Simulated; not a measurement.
# DyCe, r2SCAN: a self-consistent calculation at fixed positions

Program: an electronic-structure code (development build), plane waves with its own PAW datasets. The cell is a known structure type with other elements put in, at an estimated volume. It was generated, and needn't be a real material.

## Input

Lengths are in Å, energies in eV and positions fractional. Keys for the starting density, mixing and convergence are left out.

```yaml
crystal:
  lattice:
    - [3.881741, 0.0, 0.0]
    - [0.0, 3.881741, 0.0]
    - [0.0, 0.0, 3.881741]
  atoms:
    - { symbol: Dy, position: [0.0, 0.0, 0.0] }
    - { symbol: Ce, position: [0.5, 0.5, 0.5] }
kpoints:
  mp_grid: { grid: [5, 5, 5], shift: [0.0, 0.0, 0.0] }
magnetization:
  spin_polarized: false
scf:
  occupations: { method: fermi_dirac, width: 0.0156 }
  lower_state_search: standard
hamiltonian:
  pseudopotentials: { kind: paw }
  xc: r2scan
basis:
  ecutwfc: 500
```

## Result

- Free energy: -17202.5394 eV per cell, -8601.2697 eV per atom (its zero depends on the PAW datasets)
- Energy extrapolated to zero smearing: -17202.5313 eV per cell
- Valence electrons: 32
- k-points at the start of the run: 63 (the crystal's symmetry wasn't imposed)
- Spin: not polarised

Electrons near each atom are the smooth valence density's integral over a sphere (radii in Å: Dy 1.40, Ce 1.40). The spheres may overlap, only waves up to 11 Å⁻¹ are summed, and the values aren't ionic charges.

| Atom | Electrons |
|---|---|
| Dy 1 | 17.95 |
| Ce 2 | 9.42 |

Long-wave Fourier components of the smooth valence density, as its integral over the cell times exp(-iG·r), in electrons:

| h k l | d, Å | Re | Im |
|---|---|---|---|
| 0 0 1 | 3.882 | 8.25 | 0.00 |
| 0 1 0 | 3.882 | 8.25 | 0.00 |
| 1 0 0 | 3.882 | 8.25 | 0.00 |
| 0 1 1 | 2.745 | 15.5 | 0.00 |
| 0 1 -1 | 2.745 | 15.5 | 0.00 |
| 1 0 1 | 2.745 | 15.5 | 0.00 |
| 1 0 -1 | 2.745 | 15.5 | 0.00 |
| 1 1 0 | 2.745 | 15.5 | 0.00 |
| 1 -1 0 | 2.745 | 15.5 | 0.00 |
| 1 1 1 | 2.241 | 7.52 | 0.00 |
| 1 1 -1 | 2.241 | 7.52 | 0.00 |
| 1 -1 1 | 2.241 | 7.52 | 0.00 |
| 1 -1 -1 | 2.241 | 7.52 | 0.00 |
| 0 0 2 | 1.941 | 9.80 | 0.00 |

This state isn't known to be the ground state.
